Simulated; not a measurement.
# EuCo2Al9Cu, PBE: a self-consistent calculation at fixed positions

Program: an electronic-structure code (development build), plane waves with its own PAW datasets. The cell is a crystal's, with a point defect. It was generated, and needn't be a real material.

## Input

Lengths are in Å, energies in eV and positions fractional. Keys for the starting density, mixing and convergence are left out.

```yaml
crystal:
  lattice:
    - [8.110758, -0.087014, -0.278738]
    - [-4.130736, 7.219135, 0.148684]
    - [-0.138146, 0.005331, 4.157187]
  atoms:
    - { symbol: Eu, position: [0.995267, 0.000148, 0.000593] }
    - { symbol: Co, position: [0.332585, 0.670497, 0.991387] }
    - { symbol: Co, position: [0.661466, 0.332152, 0.997587] }
    - { symbol: Al, position: [0.503939, 0.002511, 0.998323] }
    - { symbol: Al, position: [0.498936, 0.498153, 0.006105] }
    - { symbol: Al, position: [0.000966, 0.501541, 0.001853] }
    - { symbol: Al, position: [0.207131, 0.425904, 0.496136] }
    - { symbol: Al, position: [0.786325, 0.213561, 0.496552] }
    - { symbol: Al, position: [0.574287, 0.784967, 0.49599] }
    - { symbol: Al, position: [0.780143, 0.570441, 0.498782] }
    - { symbol: Al, position: [0.216324, 0.790271, 0.505617] }
    - { symbol: Al, position: [0.423583, 0.21095, 0.495192] }
    - { symbol: Cu, position: [0.382364, 0.229088, 0.991948] }
kpoints:
  mp_grid: { grid: [3, 3, 4], shift: [0.0, 0.0, 0.5] }
magnetization:
  spin_polarized: false
scf:
  occupations: { method: gaussian, width: 0.0823 }
  lower_state_search: "off"
hamiltonian:
  pseudopotentials: { kind: paw }
  xc: pbe
basis:
  ecutwfc: 420
```

## Result

- Free energy: -30474.0808 eV per cell, -2344.1601 eV per atom (its zero depends on the PAW datasets)
- Energy extrapolated to zero smearing: -30474.0331 eV per cell
- Valence electrons: 97
- k-points at the start of the run: 18
- Spin: not polarised

Electrons near each atom are the smooth valence density's integral over a sphere (radii in Å: Eu 1.40, Co 1.39, Al 1.40, Cu 1.40). The spheres may overlap, only waves up to 11 Å⁻¹ are summed, and the values aren't ionic charges.

| Atom | Electrons |
|---|---|
| Eu 1 | 14.69 |
| Co 2 | 16.92 |
| Co 3 | 17.47 |
| Al 4 | 2.21 |
| Al 5 | 2.80 |
| Al 6 | 2.16 |
| Al 7 | 1.93 |
| Al 8 | 1.95 |
| Al 9 | 1.95 |
| Al 10 | 1.97 |
| Al 11 | 1.95 |
| Al 12 | 2.62 |
| Cu 13 | 19.86 |

Long-wave Fourier components of the smooth valence density, as its integral over the cell times exp(-iG·r), in electrons:

| h k l | d, Å | Re | Im |
|---|---|---|---|
| 0 1 0 | 7.174 | -2.54 | -17.8 |
| 1 -1 0 | 7.115 | 4.88 | -14.8 |
| 1 0 0 | 6.988 | -19.1 | -12.0 |
| 1 -2 0 | 4.157 | 53.8 | 8.91 |
| 0 0 1 | 4.150 | 53.6 | 1.64 |
| 1 1 0 | 4.080 | 26.4 | 11.1 |
| 2 -1 0 | 4.048 | 22.8 | 5.73 |
| 1 -1 -1 | 3.682 | 5.97 | -12.8 |
| 1 0 -1 | 3.662 | -15.9 | -9.53 |
| 0 1 1 | 3.595 | -0.25 | -15.8 |
| 0 1 -1 | 3.590 | -0.74 | -15.1 |
| 0 2 0 | 3.587 | -18.0 | -3.85 |
| 2 -2 0 | 3.558 | -7.45 | -14.9 |
| 1 -1 1 | 3.495 | 6.14 | -12.9 |

This state isn't known to be the ground state.
